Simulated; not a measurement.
# Ba2Zn2F8, LDA with spin-orbit coupling: a self-consistent calculation at fixed positions

Program: an electronic-structure code (development build), plane waves with its own PAW datasets. The cell is strained, with displaced atoms. It was generated, and needn't be a real material.

## Input

Lengths are in Å, energies in eV and positions fractional. Keys for the starting density, mixing and convergence are left out.

```yaml
crystal:
  lattice:
    - [4.182025, -0.04186, 0.018273]
    - [2.163566, -7.371029, 0.196047]
    - [-0.02545, 0.150197, -5.855625]
  atoms:
    - { symbol: Ba, position: [0.845202, 0.293193, 0.529502] }
    - { symbol: Ba, position: [0.140647, 0.710919, 0.049139] }
    - { symbol: Zn, position: [0.412259, 0.169319, 0.011751] }
    - { symbol: Zn, position: [0.573916, 0.817538, 0.485619] }
    - { symbol: F, position: [0.282817, 0.397249, 0.813797] }
    - { symbol: F, position: [0.689842, 0.616472, 0.301925] }
    - { symbol: F, position: [0.34009, 0.340111, 0.261483] }
    - { symbol: F, position: [0.659994, 0.668232, 0.786432] }
    - { symbol: F, position: [0.453677, 0.069317, 0.675187] }
    - { symbol: F, position: [0.526395, 0.940621, 0.160483] }
    - { symbol: F, position: [0.929788, 0.150583, 0.999539] }
    - { symbol: F, position: [0.059119, 0.840712, 0.475058] }
kpoints:
  mp_grid: { grid: [5, 3, 3], shift: [0.5, 0.5, 0.0] }
magnetization:
  noncollinear: true
  spin_orbit: true
scf:
  occupations: { method: fermi_dirac }
hamiltonian:
  pseudopotentials: { kind: paw_fr }
  xc: lda
basis:
  ecutwfc: 420
```

## Result

- Free energy: -24425.8129 eV per cell, -2035.4844 eV per atom (its zero depends on the PAW datasets)
- Energy extrapolated to zero smearing: -24425.8129 eV per cell
- Valence electrons: 100
- k-points at the start of the run: 23
- Spin: spinor wavefunctions, with every site's spin moment under 0.01 μB

Electrons near each atom are the smooth valence density's integral over a sphere (radii in Å: Ba 1.40, Zn 1.40, F 0.96). The spheres may overlap, only waves up to 11 Å⁻¹ are summed, and the values aren't ionic charges.

| Atom | Electrons |
|---|---|
| Ba 1 | 7.30 |
| Ba 2 | 7.35 |
| Zn 3 | 11.80 |
| Zn 4 | 11.78 |
| F 5 | 6.68 |
| F 6 | 6.75 |
| F 7 | 6.71 |
| F 8 | 6.67 |
| F 9 | 6.68 |
| F 10 | 6.70 |
| F 11 | 6.67 |
| F 12 | 6.68 |

Long-wave Fourier components of the smooth valence density, as its integral over the cell times exp(-iG·r), in electrons:

| h k l | d, Å | Re | Im |
|---|---|---|---|
| 0 1 0 | 7.342 | 8.40 | 0.93 |
| 0 0 1 | 5.850 | 2.01 | -3.57 |
| 0 1 -1 | 4.693 | -4.22 | -14.8 |
| 0 1 1 | 4.466 | 5.78 | -16.6 |
| 1 1 0 | 4.042 | -21.2 | -0.88 |
| 1 0 0 | 4.001 | -21.1 | -1.14 |
| 0 2 0 | 3.671 | -18.6 | -1.35 |
| 1 1 -1 | 3.360 | -2.31 | 11.9 |
| 1 0 1 | 3.312 | 0.76 | -10.5 |
| 1 0 -1 | 3.293 | -1.37 | -12.4 |
| 1 1 1 | 3.292 | -1.41 | 10.3 |
| 1 2 0 | 3.210 | 7.43 | -0.42 |
| 0 2 -1 | 3.183 | -4.44 | -23.2 |
| 1 -1 0 | 3.149 | 7.47 | 0.27 |

This state isn't known to be the ground state.
